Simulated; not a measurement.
# DyPd3B, PBE +U: a self-consistent calculation at fixed positions

Program: an electronic-structure code (development build), plane waves with its own PAW datasets. The cell is strained, with displaced atoms. It was generated, and needn't be a real material.

## Input

Lengths are in Å, energies in eV and positions fractional. Keys for the starting density, mixing and convergence are left out.

```yaml
crystal:
  lattice:
    - [4.072004, 0.061902, -0.017134]
    - [0.061902, 4.176784, -0.080045]
    - [-0.017134, -0.080045, 4.190314]
  atoms:
    - { symbol: Dy, position: [0.013108, 0.012866, 0.001278], spin: 5.0 }
    - { symbol: Pd, position: [0.995963, 0.497817, 0.493902], spin: -1.0 }
    - { symbol: Pd, position: [0.498982, 0.018516, 0.466372], spin: 1.0 }
    - { symbol: Pd, position: [0.486694, 0.486054, 0.965534], spin: -1.0 }
    - { symbol: B, position: [0.497158, 0.527933, 0.503021] }
kpoints:
  mp_grid: { grid: [5, 4, 4], shift: [0.5, 0.5, 0.5] }
magnetization:
  spin_polarized: true
scf:
  occupations: { method: cold, width: 0.048 }
hamiltonian:
  pseudopotentials: { kind: paw }
  xc: pbe
  hubbard:
    projectors: all-electron-ortho-atomic
    sites: [{ species: Dy, l: f, u_eff: 2.96 }]
basis:
  ecutwfc: 420
```

## Result

- Free energy: -31681.4977 eV per cell, -6336.2995 eV per atom (its zero depends on the PAW datasets)
- Energy extrapolated to zero smearing: -31681.4974 eV per cell
- Valence electrons: 77
- k-points at the start of the run: 40
- Spin: collinear
- Total spin moment of the cell: about 4.9 μB

Electrons near each atom are the smooth valence density's integral over a sphere (radii in Å: Dy 1.40, Pd 1.40, B 1.15). The spheres may overlap, only waves up to 11 Å⁻¹ are summed, and the values aren't ionic charges. The spin moments are the program's own, from other spheres that don't overlap.

| Atom | Electrons | Spin moment, μB |
|---|---|---|
| Dy 1 | 17.93 | 4.78 |
| Pd 2 | 17.73 | 0.00 |
| Pd 3 | 17.69 | 0.00 |
| Pd 4 | 17.70 | 0.01 |
| B 5 | 3.50 | 0.00 |

Eigenvalues of the Hubbard occupation matrices (spin up; spin down):

- Dy 1 4f: 1.00 1.00 1.00 1.00 1.00 1.00 1.00; 0.00 0.01 0.01 0.01 0.23 1.00 1.00

Long-wave Fourier components of the smooth valence density, as its integral over the cell times exp(-iG·r), in electrons:

| h k l | d, Å | Re | Im |
|---|---|---|---|
| 0 0 1 | 4.188 | -1.00 | -0.55 |
| 0 1 0 | 4.173 | -1.04 | -3.98 |
| 1 0 0 | 4.071 | -0.96 | -2.19 |
| 0 1 -1 | 3.014 | 2.93 | 3.87 |
| 1 1 0 | 2.958 | 1.95 | 0.53 |
| 1 0 -1 | 2.930 | 2.03 | -1.52 |
| 1 0 1 | 2.908 | 2.41 | -2.77 |
| 0 1 1 | 2.901 | 2.67 | -5.29 |
| 1 -1 0 | 2.872 | 2.23 | -1.31 |
| 1 1 -1 | 2.454 | 37.9 | -5.00 |
| 1 -1 1 | 2.392 | 36.8 | 5.28 |
| 1 1 1 | 2.380 | 36.4 | 3.61 |
| 1 -1 -1 | 2.345 | 36.5 | -3.19 |
| 0 0 2 | 2.094 | 31.8 | 6.98 |

This state isn't known to be the ground state. An open f shell has many self-consistent states, and a run often ends in a higher one.
